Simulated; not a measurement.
# P2Pt4Be, revPBE: a self-consistent calculation at fixed positions

Program: an electronic-structure code (development build), plane waves with its own PAW datasets. The cell is a known structure type with other elements put in, then strained and with its atoms displaced. It was generated, and needn't be a real material.

## Input

Lengths are in Å, energies in eV and positions fractional. Keys for the starting density, mixing and convergence are left out.

```yaml
crystal:
  lattice:
    - [4.655983, 0.019202, -0.021876]
    - [-2.311362, 3.933201, -0.01934]
    - [-0.043881, -2.680945, 6.837705]
  atoms:
    - { symbol: P, position: [0.0743, 0.155584, 0.232966] }
    - { symbol: P, position: [0.923673, 0.835282, 0.762162] }
    - { symbol: Pt, position: [0.381168, 0.759025, 0.128884] }
    - { symbol: Pt, position: [0.633313, 0.253777, 0.872485] }
    - { symbol: Pt, position: [0.204787, 0.416875, 0.628717] }
    - { symbol: Pt, position: [0.79193, 0.585652, 0.372417] }
    - { symbol: Be, position: [0.995975, 0.990308, 0.996077] }
kpoints:
  mp_grid: { grid: [5, 5, 3], shift: [0.5, 0.5, 0.0] }
magnetization:
  spin_polarized: false
scf:
  occupations: { method: methfessel_paxton, width: 0.047 }
  lower_state_search: "off"
hamiltonian:
  pseudopotentials: { kind: paw }
  xc: revpbe
basis:
  ecutwfc: 420
```

## Result

- Free energy: -51734.8949 eV per cell, -7390.6993 eV per atom (its zero depends on the PAW datasets)
- Energy extrapolated to zero smearing: -51734.8944 eV per cell
- Valence electrons: 84
- k-points at the start of the run: 38
- Spin: not polarised

Electrons near each atom are the smooth valence density's integral over a sphere (radii in Å: P 1.39, Pt 1.40, Be 1.31). The spheres may overlap, only waves up to 11 Å⁻¹ are summed, and the values aren't ionic charges.

| Atom | Electrons |
|---|---|
| P 1 | 4.68 |
| P 2 | 4.71 |
| Pt 3 | 16.67 |
| Pt 4 | 16.67 |
| Pt 5 | 16.64 |
| Pt 6 | 16.64 |
| Be 7 | 3.60 |

Long-wave Fourier components of the smooth valence density, as its integral over the cell times exp(-iG·r), in electrons:

| h k l | d, Å | Re | Im |
|---|---|---|---|
| 0 0 1 | 6.817 | 2.34 | 0.04 |
| 1 0 0 | 3.936 | -5.61 | 0.98 |
| 1 -1 0 | 3.921 | -6.78 | 0.08 |
| 0 1 -1 | 3.882 | -6.79 | 0.75 |
| 1 0 -1 | 3.765 | -18.2 | -0.37 |
| 1 -1 1 | 3.720 | -18.4 | -0.36 |
| 0 1 0 | 3.660 | -17.8 | 0.29 |
| 0 0 2 | 3.408 | -5.25 | -0.06 |
| 1 -1 -1 | 3.148 | -11.5 | 0.29 |
| 0 1 -2 | 3.145 | -10.9 | 0.72 |
| 1 0 1 | 3.138 | -11.6 | 1.22 |
| 1 0 -2 | 2.891 | 33.5 | -0.19 |
| 1 -1 2 | 2.857 | 33.0 | 0.01 |
| 0 1 1 | 2.817 | 32.8 | -0.95 |

This state isn't known to be the ground state.
